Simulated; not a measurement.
# Se8In4Tl8Ge4S8, a composed functional: a self-consistent calculation at fixed positions

Program: an electronic-structure code (development build), plane waves with its own PAW datasets. The cell is a stack of two films. It was generated, and needn't be a real material.

## Input

Lengths are in Å, energies in eV and positions fractional. Keys for the starting density, mixing and convergence are left out.

```yaml
crystal:
  lattice:
    - [6.286153, -0.179013, 0.176863]
    - [-2.465535, 6.008742, -0.196155]
    - [0.600114, -0.482652, 21.158492]
  atoms:
    - { symbol: Se, position: [0.456282, 0.175427, 0.188413] }
    - { symbol: Se, position: [0.04772, 0.657698, 0.442105] }
    - { symbol: Se, position: [0.076856, 0.600581, 0.22421] }
    - { symbol: Se, position: [0.604664, 0.98837, 0.488813] }
    - { symbol: Se, position: [0.848533, 0.022697, 0.096899] }
    - { symbol: Se, position: [0.441184, 0.445093, 0.353982] }
    - { symbol: Se, position: [0.257531, 0.632264, 0.041961] }
    - { symbol: Se, position: [0.883604, 0.103404, 0.315917] }
    - { symbol: In, position: [0.543292, 0.644843, 0.201713] }
    - { symbol: In, position: [0.146163, 0.107285, 0.455025] }
    - { symbol: In, position: [0.788484, 0.552699, 0.068848] }
    - { symbol: In, position: [0.311634, 0.878742, 0.333025] }
    - { symbol: Tl, position: [0.080551, 0.206461, 0.209488] }
    - { symbol: Tl, position: [0.643195, 0.624897, 0.456274] }
    - { symbol: Tl, position: [0.224023, 0.036334, 0.076752] }
    - { symbol: Tl, position: [0.80032, 0.429785, 0.321253] }
    - { symbol: Ge, position: [0.186889, 0.145921, 0.583254] }
    - { symbol: Ge, position: [0.687141, 0.624957, 0.799219] }
    - { symbol: Ge, position: [0.65395, 0.594103, 0.5816] }
    - { symbol: Ge, position: [0.155001, 0.06959, 0.812399] }
    - { symbol: S, position: [0.93211, 0.874338, 0.645837] }
    - { symbol: S, position: [0.37895, 0.295706, 0.88326] }
    - { symbol: S, position: [0.627426, 0.169176, 0.577153] }
    - { symbol: S, position: [0.107986, 0.681567, 0.802181] }
    - { symbol: S, position: [0.43768, 0.409346, 0.717666] }
    - { symbol: S, position: [0.996166, 0.897141, 0.940343] }
    - { symbol: S, position: [0.257942, 0.536129, 0.586087] }
    - { symbol: S, position: [0.764076, 0.090828, 0.794779] }
    - { symbol: Tl, position: [0.388692, 0.844855, 0.680532] }
    - { symbol: Tl, position: [0.96587, 0.362841, 0.910679] }
    - { symbol: Tl, position: [0.970633, 0.3482, 0.691242] }
    - { symbol: Tl, position: [0.401204, 0.882483, 0.911192] }
kpoints:
  mp_grid: { grid: [3, 3, 1], shift: [0.0, 0.0, 0.5] }
magnetization:
  spin_polarized: false
scf:
  occupations: { method: fermi_dirac, width: 0.0159 }
  lower_state_search: "off"
hamiltonian:
  pseudopotentials: { kind: paw }
  xc: { exchange: slater, correlation: vwn5 }
basis:
  ecutwfc: 420
```

## Result

- Free energy: -177898.2341 eV per cell, -5559.3198 eV per atom (its zero depends on the PAW datasets)
- Energy extrapolated to zero smearing: -177898.2280 eV per cell
- Valence electrons: 388
- k-points at the start of the run: 5
- Spin: not polarised

Electrons near each atom are the smooth valence density's integral over a sphere (radii in Å: Se 1.40, In 1.40, Tl 1.40, Ge 1.40, S 1.32). The spheres may overlap, only waves up to 11 Å⁻¹ are summed, and the values aren't ionic charges.

| Atom | Electrons |
|---|---|
| Se 1 | 15.02 |
| Se 2 | 15.04 |
| Se 3 | 15.05 |
| Se 4 | 15.19 |
| Se 5 | 15.04 |
| Se 6 | 15.12 |
| Se 7 | 14.83 |
| Se 8 | 15.15 |
| In 9 | 11.36 |
| In 10 | 11.40 |
| In 11 | 11.32 |
| In 12 | 11.36 |
| Tl 13 | 11.54 |
| Tl 14 | 11.60 |
| Tl 15 | 11.41 |
| Tl 16 | 11.60 |
| Ge 17 | 12.91 |
| Ge 18 | 12.60 |
| Ge 19 | 12.86 |
| Ge 20 | 12.93 |
| S 21 | 5.29 |
| S 22 | 5.28 |
| S 23 | 5.32 |
| S 24 | 5.22 |
| S 25 | 5.17 |
| S 26 | 5.10 |
| S 27 | 5.34 |
| S 28 | 5.11 |
| Tl 29 | 11.27 |
| Tl 30 | 11.22 |
| Tl 31 | 11.30 |
| Tl 32 | 11.28 |

Long-wave Fourier components of the smooth valence density, as its integral over the cell times exp(-iG·r), in electrons:

| h k l | d, Å | Re | Im |
|---|---|---|---|
| 0 0 1 | 21.119 | -20.8 | -32.5 |
| 0 0 2 | 10.559 | -11.7 | -1.32 |
| 0 0 3 | 7.040 | -17.9 | -6.08 |
| 0 1 0 | 5.932 | 1.22 | 4.56 |
| 0 1 -1 | 5.775 | 13.6 | -6.29 |
| 1 0 0 | 5.745 | 14.4 | -18.2 |
| 0 1 1 | 5.649 | -1.96 | 8.10 |
| 1 0 1 | 5.593 | 19.1 | -16.3 |
| 1 0 -1 | 5.495 | 16.3 | -10.5 |
| 1 -1 0 | 5.346 | 13.6 | -3.85 |
| 0 0 4 | 5.280 | -12.1 | -17.2 |
| 1 -1 1 | 5.272 | -16.0 | 9.38 |
| 0 1 -2 | 5.268 | 16.5 | 31.0 |
| 1 0 2 | 5.122 | -4.91 | 5.49 |

This state isn't known to be the ground state.
